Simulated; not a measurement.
# Sm3Al6Si6, a composed functional: a self-consistent calculation at fixed positions

Program: an electronic-structure code (development build), plane waves with its own PAW datasets. The cell is a slab in vacuum. It was generated, and needn't be a real material.

## Input

Lengths are in Å, energies in eV and positions fractional. Keys for the starting density, mixing and convergence are left out.

```yaml
crystal:
  lattice:
    - [7.378235, 0.0, 0.0]
    - [3.56159, 7.120483, 0.0]
    - [0.0, 0.0, 17.944644]
  atoms:
    - { symbol: Sm, position: [0.616903, 0.899687, 0.097802] }
    - { symbol: Sm, position: [0.151774, 0.823761, 0.204434] }
    - { symbol: Sm, position: [0.713145, 0.758464, 0.320873] }
    - { symbol: Al, position: [0.424782, 0.594919, 0.048738] }
    - { symbol: Al, position: [0.966812, 0.487744, 0.166779] }
    - { symbol: Al, position: [0.542678, 0.414215, 0.277693] }
    - { symbol: Al, position: [0.200765, 0.309129, 0.020273] }
    - { symbol: Al, position: [0.783806, 0.240339, 0.137455] }
    - { symbol: Al, position: [0.325606, 0.163951, 0.252026] }
    - { symbol: Si, position: [0.580997, 0.250251, 0.013344] }
    - { symbol: Si, position: [0.170327, 0.142428, 0.126791] }
    - { symbol: Si, position: [0.688483, 0.077635, 0.24887] }
    - { symbol: Si, position: [0.046726, 0.675464, 0.05671] }
    - { symbol: Si, position: [0.603189, 0.611138, 0.180814] }
    - { symbol: Si, position: [0.160539, 0.495595, 0.291079] }
kpoints:
  mp_grid: { grid: [3, 3, 1], shift: [0.0, 0.5, 0.0] }
magnetization:
  spin_polarized: false
scf:
  occupations: { method: methfessel_paxton, width: 0.0967 }
  lower_state_search: "off"
hamiltonian:
  pseudopotentials: { kind: paw }
  xc:
    exchange: { pbe: { weight: 1.0, kappa: 0.485, mu: 0.1611 } }
    correlation: pbesol
basis:
  ecutwfc: 420
```

## Result

- Free energy: -31456.7021 eV per cell, -2097.1135 eV per atom (its zero depends on the PAW datasets)
- Energy extrapolated to zero smearing: -31456.6844 eV per cell
- Valence electrons: 90
- k-points at the start of the run: 5
- Spin: not polarised

Electrons near each atom are the smooth valence density's integral over a sphere (radii in Å: Sm 1.40, Al 1.40, Si 1.40). The spheres may overlap, only waves up to 11 Å⁻¹ are summed, and the values aren't ionic charges.

| Atom | Electrons |
|---|---|
| Sm 1 | 13.70 |
| Sm 2 | 13.66 |
| Sm 3 | 13.69 |
| Al 4 | 1.90 |
| Al 5 | 2.11 |
| Al 6 | 2.02 |
| Al 7 | 1.91 |
| Al 8 | 1.97 |
| Al 9 | 2.07 |
| Si 10 | 3.06 |
| Si 11 | 3.40 |
| Si 12 | 3.39 |
| Si 13 | 3.12 |
| Si 14 | 3.45 |
| Si 15 | 3.22 |

Long-wave Fourier components of the smooth valence density, as the integral over the cell of the density times exp(-iG·r), in electrons:

| h k l | d, Å | Re | Im |
|---|---|---|---|
| 0 0 1 | 17.945 | 29.8 | -65.3 |
| 0 0 2 | 8.972 | -21.7 | -23.6 |
| 0 1 0 | 7.120 | 10.4 | 25.7 |
| 0 1 1 | 6.619 | 30.5 | -7.27 |
| 0 1 -1 | 6.619 | -16.0 | 9.20 |
| 1 0 0 | 6.599 | -7.21 | 9.41 |
| 1 1 0 | 6.503 | -14.3 | 6.30 |
| 1 0 1 | 6.193 | 1.86 | 0.01 |
| 1 0 -1 | 6.193 | -10.8 | -4.53 |
| 1 1 1 | 6.114 | 1.64 | 12.1 |
| 1 1 -1 | 6.114 | -3.08 | -4.74 |
| 0 0 3 | 5.981 | 0.85 | 0.08 |
| 0 1 2 | 5.577 | 0.68 | -25.2 |
| 0 1 -2 | 5.577 | -4.51 | -2.82 |

This state isn't known to be the ground state. Spin polarisation was switched off, and a magnetic state may lie much lower.
